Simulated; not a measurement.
# Ga4Li4S8, r2SCAN: a self-consistent calculation at fixed positions

Program: an electronic-structure code (development build), plane waves with its own PAW datasets. The cell is strained, with displaced atoms. It was generated, and needn't be a real material.

## Input

Lengths are in Å, energies in eV and positions fractional. Keys for the starting density, mixing and convergence are left out.

```yaml
crystal:
  lattice:
    - [6.499472, 0.024766, -0.046299]
    - [0.029898, 7.900814, 0.002561]
    - [-0.044196, 0.002025, 6.209638]
  atoms:
    - { symbol: Ga, position: [0.082548, 0.880372, 0.634878] }
    - { symbol: Ga, position: [0.929805, 0.133818, 0.109707] }
    - { symbol: Ga, position: [0.422081, 0.362524, 0.124862] }
    - { symbol: Ga, position: [0.56051, 0.619132, 0.631573] }
    - { symbol: Li, position: [0.436436, 0.878006, 0.127649] }
    - { symbol: Li, position: [0.591062, 0.134643, 0.64749] }
    - { symbol: Li, position: [0.08483, 0.367983, 0.633953] }
    - { symbol: Li, position: [0.897902, 0.611678, 0.106596] }
    - { symbol: S, position: [0.037112, 0.894677, 0.012513] }
    - { symbol: S, position: [0.939765, 0.096262, 0.503005] }
    - { symbol: S, position: [0.453527, 0.374131, 0.465192] }
    - { symbol: S, position: [0.557776, 0.613479, 0.987598] }
    - { symbol: S, position: [0.903212, 0.633112, 0.510744] }
    - { symbol: S, position: [0.094285, 0.354553, 0.984999] }
    - { symbol: S, position: [0.588728, 0.148346, 0.01466] }
    - { symbol: S, position: [0.405611, 0.887692, 0.525477] }
kpoints:
  mp_grid: { grid: [3, 3, 3], shift: [0.5, 0.5, 0.5] }
magnetization:
  spin_polarized: false
scf:
  occupations: { method: fermi_dirac }
  lower_state_search: "off"
hamiltonian:
  pseudopotentials: { kind: paw }
  xc: r2scan
basis:
  ecutwfc: 500
```

## Result

- Free energy: -23245.7300 eV per cell, -1452.8581 eV per atom (its zero depends on the PAW datasets)
- Energy extrapolated to zero smearing: -23245.7300 eV per cell
- Valence electrons: 112
- k-points at the start of the run: 14
- Spin: not polarised

Electrons near each atom are the smooth valence density's integral over a sphere (radii in Å: Ga 1.40, Li 1.40, S 1.32). The spheres may overlap, only waves up to 11 Å⁻¹ are summed, and the values aren't ionic charges.

| Atom | Electrons |
|---|---|
| Ga 1 | 12.43 |
| Ga 2 | 12.47 |
| Ga 3 | 12.61 |
| Ga 4 | 12.20 |
| Li 5 | 2.74 |
| Li 6 | 3.00 |
| Li 7 | 2.93 |
| Li 8 | 2.82 |
| S 9 | 5.51 |
| S 10 | 5.53 |
| S 11 | 5.53 |
| S 12 | 5.48 |
| S 13 | 5.36 |
| S 14 | 5.51 |
| S 15 | 5.57 |
| S 16 | 5.42 |

Long-wave Fourier components of the smooth valence density, as the integral over the cell of the density times exp(-iG·r), in electrons:

| h k l | d, Å | Re | Im |
|---|---|---|---|
| 0 1 0 | 7.901 | 1.31 | -3.24 |
| 1 0 0 | 6.499 | -0.71 | -0.34 |
| 0 0 1 | 6.209 | 2.18 | 2.34 |
| 1 1 0 | 5.038 | 24.6 | -0.70 |
| 1 -1 0 | 5.000 | 25.4 | -1.37 |
| 0 1 1 | 4.884 | -18.9 | -19.1 |
| 0 1 -1 | 4.880 | 18.4 | -20.1 |
| 1 0 -1 | 4.522 | 0.60 | 0.04 |
| 1 0 1 | 4.458 | 1.83 | 2.31 |
| 0 2 0 | 3.950 | -0.34 | 0.14 |
| 1 1 -1 | 3.933 | -9.93 | 5.62 |
| 1 -1 -1 | 3.916 | -3.92 | 9.77 |
| 1 1 1 | 3.892 | 8.34 | 9.64 |
| 1 -1 1 | 3.873 | 6.52 | 8.80 |

This state isn't known to be the ground state.
